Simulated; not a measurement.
# ZrRb2Cl6, RPBE: a self-consistent calculation at fixed positions

Program: an electronic-structure code (development build), plane waves with its own PAW datasets. The cell is strained, with displaced atoms. It was generated, and needn't be a real material.

## Input

Lengths are in Å, energies in eV and positions fractional. Keys for the starting density, mixing and convergence are left out.

```yaml
crystal:
  lattice:
    - [-0.003278, 5.159277, 5.143083]
    - [5.121023, 0.009394, 5.130411]
    - [5.121519, 5.1471, 0.008899]
  atoms:
    - { symbol: Zr, position: [0.011358, 0.013339, 0.998336] }
    - { symbol: Rb, position: [0.270421, 0.244524, 0.243503] }
    - { symbol: Rb, position: [0.746991, 0.752325, 0.775696] }
    - { symbol: Cl, position: [0.746045, 0.242942, 0.248847] }
    - { symbol: Cl, position: [0.249066, 0.766102, 0.255618] }
    - { symbol: Cl, position: [0.268532, 0.720459, 0.813] }
    - { symbol: Cl, position: [0.781841, 0.216407, 0.758271] }
    - { symbol: Cl, position: [0.251712, 0.254137, 0.750717] }
    - { symbol: Cl, position: [0.770737, 0.762466, 0.224971] }
kpoints:
  mp_grid: { grid: [3, 3, 3], shift: [0.0, 0.5, 0.5] }
magnetization:
  spin_polarized: false
scf:
  occupations: { method: fermi_dirac }
  lower_state_search: "off"
hamiltonian:
  pseudopotentials: { kind: paw }
  xc: rpbe
basis:
  ecutwfc: 420
```

## Result

- Free energy: -17256.0053 eV per cell, -1917.3339 eV per atom (its zero depends on the PAW datasets)
- Energy extrapolated to zero smearing: -17256.0053 eV per cell
- Valence electrons: 72
- k-points at the start of the run: 14
- Spin: not polarised

Electrons near each atom are the smooth valence density's integral over a sphere (radii in Å: Zr 1.40, Rb 1.40, Cl 1.28). The spheres may overlap, only waves up to 11 Å⁻¹ are summed, and the values aren't ionic charges.

| Atom | Electrons |
|---|---|
| Zr 1 | 9.95 |
| Rb 2 | 7.45 |
| Rb 3 | 7.45 |
| Cl 4 | 6.26 |
| Cl 5 | 6.25 |
| Cl 6 | 6.27 |
| Cl 7 | 6.28 |
| Cl 8 | 6.26 |
| Cl 9 | 6.26 |

Long-wave Fourier components of the smooth valence density, as the integral over the cell of the density times exp(-iG·r), in electrons:

| h k l | d, Å | Re | Im |
|---|---|---|---|
| 1 0 0 | 5.940 | 9.51 | -0.76 |
| 1 1 1 | 5.935 | 10.5 | -1.51 |
| 0 0 1 | 5.921 | 14.3 | -0.45 |
| 0 1 0 | 5.920 | 11.1 | -0.68 |
| 1 0 1 | 5.149 | 6.54 | 0.03 |
| 1 1 0 | 5.132 | 7.00 | 0.89 |
| 0 1 1 | 5.123 | 7.10 | 1.28 |
| 2 1 1 | 3.642 | 7.85 | -1.94 |
| 1 -1 0 | 3.632 | 8.87 | 1.99 |
| 1 1 2 | 3.631 | 9.25 | 1.37 |
| 0 1 -1 | 3.627 | 7.85 | 2.92 |
| 1 0 -1 | 3.627 | 8.49 | -1.00 |
| 1 2 1 | 3.624 | 8.02 | -1.89 |
| 2 0 1 | 3.107 | 2.66 | 0.24 |

This state isn't known to be the ground state.
